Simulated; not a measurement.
# Cl, r2SCAN: a self-consistent calculation at fixed positions

Program: an electronic-structure code (development build), plane waves with its own PAW datasets. The system is an isolated atom, molecule or cluster in a periodic box.

## Input

Lengths are in Å, energies in eV and positions fractional. Keys for the starting density, mixing and convergence are left out.

```yaml
crystal:
  lattice:
    - [8.824915, 0.0, 0.0]
    - [0.0, 10.691496, 0.0]
    - [0.0, 0.0, 11.634839]
  atoms:
    - { symbol: Cl, position: [0.98054, 0.37358, 0.386143] }
kpoints:
  mp_grid: { grid: [1, 1, 1], shift: [0.0, 0.0, 0.0] }
magnetization:
  spin_polarized: false
scf:
  occupations: { method: gaussian, width: 0.0104 }
  lower_state_search: "off"
hamiltonian:
  pseudopotentials: { kind: paw }
  xc: r2scan
basis:
  ecutwfc: 500
```

## Result

- Free energy: -1081.5751 eV per cell, -1081.5751 eV per atom (its zero depends on the PAW datasets)
- Energy extrapolated to zero smearing: -1081.5696 eV per cell
- Valence electrons: 7
- k-points at the start of the run: 1
- Spin: not polarised

Electrons near each atom are the smooth valence density's integral over a sphere (radii in Å: Cl 1.28). The spheres may overlap, only waves up to 11 Å⁻¹ are summed, and the values aren't ionic charges.

| Atom | Electrons |
|---|---|
| Cl 1 | 5.83 |

Long-wave Fourier components of the smooth valence density, as its integral over the cell times exp(-iG·r), in electrons:

| h k l | d, Å | Re | Im |
|---|---|---|---|
| 0 0 1 | 11.635 | -5.03 | -4.37 |
| 0 1 0 | 10.691 | -4.62 | -4.71 |
| 1 0 0 | 8.825 | 6.37 | 0.78 |
| 0 1 1 | 7.872 | 0.38 | 6.27 |
| 0 1 -1 | 7.872 | 6.26 | 0.49 |
| 1 0 1 | 7.031 | -4.09 | -4.54 |
| 1 0 -1 | 7.031 | -5.07 | 3.41 |
| 1 1 0 | 6.806 | -3.69 | -4.80 |
| 1 -1 0 | 6.806 | -4.74 | 3.77 |
| 1 1 1 | 5.875 | -0.35 | 5.75 |
| 1 1 -1 | 5.875 | 5.65 | 1.15 |
| 1 -1 1 | 5.875 | 5.76 | 0.25 |
| 1 -1 -1 | 5.875 | 1.05 | -5.67 |
| 0 0 2 | 5.817 | 0.80 | 5.69 |

This state isn't known to be the ground state.
